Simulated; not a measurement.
# La4Bi4, PBE: a self-consistent calculation at fixed positions

Program: an electronic-structure code (development build), plane waves with its own PAW datasets. The cell is a crystal's, with a point defect. It was generated, and needn't be a real material.

## Input

Lengths are in Å, energies in eV and positions fractional. Keys for the starting density, mixing and convergence are left out.

```yaml
crystal:
  lattice:
    - [-3.332869, 6.794604, 3.422137]
    - [3.199343, -3.374383, 6.664909]
    - [3.285915, 3.391251, -0.034852]
  atoms:
    - { symbol: La, position: [0.964608, 0.982271, 0.991876] }
    - { symbol: La, position: [0.007621, 0.466125, 0.529928] }
    - { symbol: La, position: [0.525096, 0.779133, 0.778104] }
    - { symbol: Bi, position: [0.488546, 0.282, 0.240162] }
    - { symbol: Bi, position: [0.293919, 0.397306, 0.770585] }
    - { symbol: Bi, position: [0.190355, 0.842098, 0.386014] }
    - { symbol: Bi, position: [0.718247, 0.140565, 0.631138] }
    - { symbol: La, position: [0.745026, 0.59967, 0.120801] }
kpoints:
  mp_grid: { grid: [3, 3, 4], shift: [0.5, 0.0, 0.0] }
magnetization:
  spin_polarized: false
scf:
  occupations: { method: fermi_dirac, width: 0.0381 }
  lower_state_search: "off"
hamiltonian:
  pseudopotentials: { kind: paw }
  xc: pbe
basis:
  ecutwfc: 420
```

## Result

- Free energy: -74587.1014 eV per cell, -9323.3877 eV per atom (its zero depends on the PAW datasets)
- Energy extrapolated to zero smearing: -74587.0766 eV per cell
- Valence electrons: 104
- k-points at the start of the run: 19
- Spin: not polarised

Electrons near each atom are the smooth valence density's integral over a sphere (radii in Å: La 1.40, Bi 1.40). The spheres may overlap, only waves up to 11 Å⁻¹ are summed, and the values aren't ionic charges.

| Atom | Electrons |
|---|---|
| La 1 | 8.19 |
| La 2 | 8.28 |
| La 3 | 8.23 |
| Bi 4 | 12.89 |
| Bi 5 | 12.98 |
| Bi 6 | 12.93 |
| Bi 7 | 12.97 |
| La 8 | 8.39 |

Long-wave Fourier components of the smooth valence density, as its integral over the cell times exp(-iG·r), in electrons:

| h k l | d, Å | Re | Im |
|---|---|---|---|
| 0 1 0 | 8.021 | -3.19 | -6.80 |
| 1 0 0 | 7.810 | -6.02 | -0.99 |
| 1 -1 0 | 6.098 | 0.01 | -4.16 |
| 1 1 0 | 5.200 | 9.34 | 17.6 |
| 1 0 1 | 4.540 | -5.51 | 4.85 |
| 0 0 1 | 4.496 | -7.68 | 4.39 |
| 1 -1 1 | 4.079 | -8.48 | -0.85 |
| 0 2 0 | 4.010 | -5.13 | 13.4 |
| 0 1 1 | 3.955 | 2.75 | 1.38 |
| 2 0 0 | 3.905 | -4.86 | -4.35 |
| 0 1 -1 | 3.889 | -6.13 | 4.29 |
| 1 1 1 | 3.834 | -8.22 | -10.5 |
| 1 -2 0 | 3.821 | -9.44 | 1.15 |
| 2 -1 0 | 3.752 | -8.58 | -5.40 |

This state isn't known to be the ground state.
